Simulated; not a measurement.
# Er2Cs2Se6Zn2, PBE: a self-consistent calculation at fixed positions

Program: an electronic-structure code (development build), plane waves with its own PAW datasets. The cell matches entry 4317674 of the Crystallography Open Database, at 1.019 times its volume per atom.

## Input

Lengths are in Å, energies in eV and positions fractional. Keys for the starting density, mixing and convergence are left out.

```yaml
crystal:
  lattice:
    - [4.142446, 0.0, 0.0]
    - [2.071223, -7.957651, 0.0]
    - [0.0, 0.0, -10.925569]
  atoms:
    - { symbol: Er, position: [0.0, 0.0, 0.0] }
    - { symbol: Er, position: [0.0, 0.0, 0.5] }
    - { symbol: Cs, position: [0.74114, 0.51772, 0.75] }
    - { symbol: Cs, position: [0.25886, 0.48228, 0.25] }
    - { symbol: Se, position: [0.38191, 0.23618, 0.94343] }
    - { symbol: Se, position: [0.61809, 0.76382, 0.44343] }
    - { symbol: Se, position: [0.61809, 0.76382, 0.05657] }
    - { symbol: Se, position: [0.38191, 0.23618, 0.55657] }
    - { symbol: Se, position: [0.05438, 0.89124, 0.75] }
    - { symbol: Se, position: [0.94562, 0.10876, 0.25] }
    - { symbol: Zn, position: [0.4595, 0.081, 0.75] }
    - { symbol: Zn, position: [0.5405, 0.919, 0.25] }
kpoints:
  mp_grid: { grid: [5, 3, 2], shift: [0.0, 0.0, 0.5] }
magnetization:
  spin_polarized: false
scf:
  occupations: { method: fermi_dirac }
  lower_state_search: "off"
hamiltonian:
  pseudopotentials: { kind: paw }
  xc: pbe
basis:
  ecutwfc: 420
```

## Result

- Free energy: -74981.9735 eV per cell, -6248.4978 eV per atom (its zero depends on the PAW datasets)
- Energy extrapolated to zero smearing: -74981.3758 eV per cell
- Valence electrons: 182
- k-points at the start of the run: 8
- Spin: not polarised

Electrons near each atom are the smooth valence density's integral over a sphere (radii in Å: Er 1.40, Cs 1.40, Se 1.40, Zn 1.40). The spheres may overlap, only waves up to 11 Å⁻¹ are summed, and the values aren't ionic charges.

| Atom | Electrons |
|---|---|
| Er 1 | 19.92 |
| Er 2 | 19.92 |
| Cs 3 | 6.68 |
| Cs 4 | 6.68 |
| Se 5 | 15.05 |
| Se 6 | 15.05 |
| Se 7 | 15.05 |
| Se 8 | 15.05 |
| Se 9 | 15.10 |
| Se 10 | 15.10 |
| Zn 11 | 11.31 |
| Zn 12 | 11.31 |

Long-wave Fourier components of the smooth valence density, as its integral over the cell times exp(-iG·r), in electrons:

| h k l | d, Å | Re | Im |
|---|---|---|---|
| 0 1 0 | 7.958 | 74.1 | 0.00 |
| 0 1 1 | 6.432 | 11.0 | 0.00 |
| 0 1 -1 | 6.432 | -11.0 | 0.00 |
| 0 0 2 | 5.463 | 19.0 | 0.00 |
| 0 1 2 | 4.504 | 11.3 | 0.00 |
| 0 1 -2 | 4.504 | 11.3 | 0.00 |
| 1 0 0 | 4.009 | 1.14 | 0.00 |
| 1 1 0 | 4.009 | 1.14 | 0.00 |
| 0 2 0 | 3.979 | 7.70 | 0.00 |
| 1 0 1 | 3.764 | 16.1 | 0.00 |
| 1 0 -1 | 3.764 | -16.1 | 0.00 |
| 1 1 1 | 3.764 | -16.1 | 0.00 |
| 1 1 -1 | 3.764 | 16.1 | 0.00 |
| 0 2 1 | 3.739 | -3.53 | 0.00 |

This state isn't known to be the ground state.
